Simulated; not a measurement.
# F6CdSn, a composed functional: a self-consistent calculation at fixed positions

Program: an electronic-structure code (development build), plane waves with its own PAW datasets. The cell is strained, with displaced atoms. It was generated, and needn't be a real material.

## Input

Lengths are in Å, energies in eV and positions fractional. Keys for the starting density, mixing and convergence are left out.

```yaml
crystal:
  lattice:
    - [5.391133, 0.011818, 0.019229]
    - [-2.685332, 4.623494, 0.01034]
    - [0.010449, -3.065569, 4.815473]
  atoms:
    - { symbol: F, position: [0.427302, 0.235607, 0.244525] }
    - { symbol: F, position: [0.031511, 0.446521, 0.262696] }
    - { symbol: F, position: [0.819299, 0.82865, 0.245151] }
    - { symbol: F, position: [0.580085, 0.769519, 0.753198] }
    - { symbol: F, position: [0.975284, 0.572365, 0.763542] }
    - { symbol: F, position: [0.168111, 0.140341, 0.735931] }
    - { symbol: Cd, position: [0.507396, 0.012627, 0.512102] }
    - { symbol: Sn, position: [0.004511, 0.004379, 0.011807] }
kpoints:
  mp_grid: { grid: [3, 3, 2], shift: [0, 0, 0] }
magnetization:
  spin_polarized: false
scf:
  occupations: { method: fermi_dirac }
hamiltonian:
  pseudopotentials: { kind: paw }
  xc:
    exchange: hjs_pbesol
    correlation: pbesol
    exx: { coeff: 0.175, omega: 0.221 }
basis:
  ecutwfc: 420
```

## Result

The hybrid ran on the mesh above. Its free energy and density were then corrected to a 4×5×4 mesh, by adding the change that a PBEsol run showed between the two meshes.

- Free energy: -18979.6679 eV per cell, -2372.4585 eV per atom (its zero depends on the PAW datasets)
- Valence electrons: 76
- k-points at the start of the run: 10
- Spin: not polarised

Electrons near each atom are the smooth valence density's integral over a sphere (radii in Å: F 0.96, Cd 1.40, Sn 1.40). The spheres may overlap, only waves up to 11 Å⁻¹ are summed, and the values aren't ionic charges.

| Atom | Electrons |
|---|---|
| F 1 | 6.69 |
| F 2 | 6.69 |
| F 3 | 6.71 |
| F 4 | 6.67 |
| F 5 | 6.71 |
| F 6 | 6.69 |
| Cd 7 | 18.22 |
| Sn 8 | 12.55 |

Long-wave Fourier components of the smooth valence density, as its integral over the cell times exp(-iG·r), in electrons:

| h k l | d, Å | Re | Im |
|---|---|---|---|
| 0 0 1 | 4.829 | -5.94 | 0.48 |
| 1 0 0 | 4.456 | 1.15 | 0.68 |
| 1 -1 0 | 4.425 | 0.67 | -1.70 |
| 0 1 -1 | 4.399 | 0.89 | -0.07 |
| 1 -1 1 | 3.916 | 21.1 | -1.66 |
| 0 1 0 | 3.916 | 21.6 | -0.15 |
| 1 0 -1 | 3.905 | 21.3 | 1.09 |
| 1 0 1 | 2.876 | 22.9 | -1.19 |
| 1 -1 -1 | 2.855 | 23.3 | 1.31 |
| 0 1 -2 | 2.841 | 24.3 | 3.05 |
| 2 -1 0 | 2.696 | 8.13 | -0.34 |
| 1 1 -1 | 2.683 | 4.41 | -0.76 |
| 1 -2 1 | 2.673 | 6.29 | 0.78 |
| 0 1 1 | 2.465 | -10.4 | 2.95 |

This state isn't known to be the ground state.
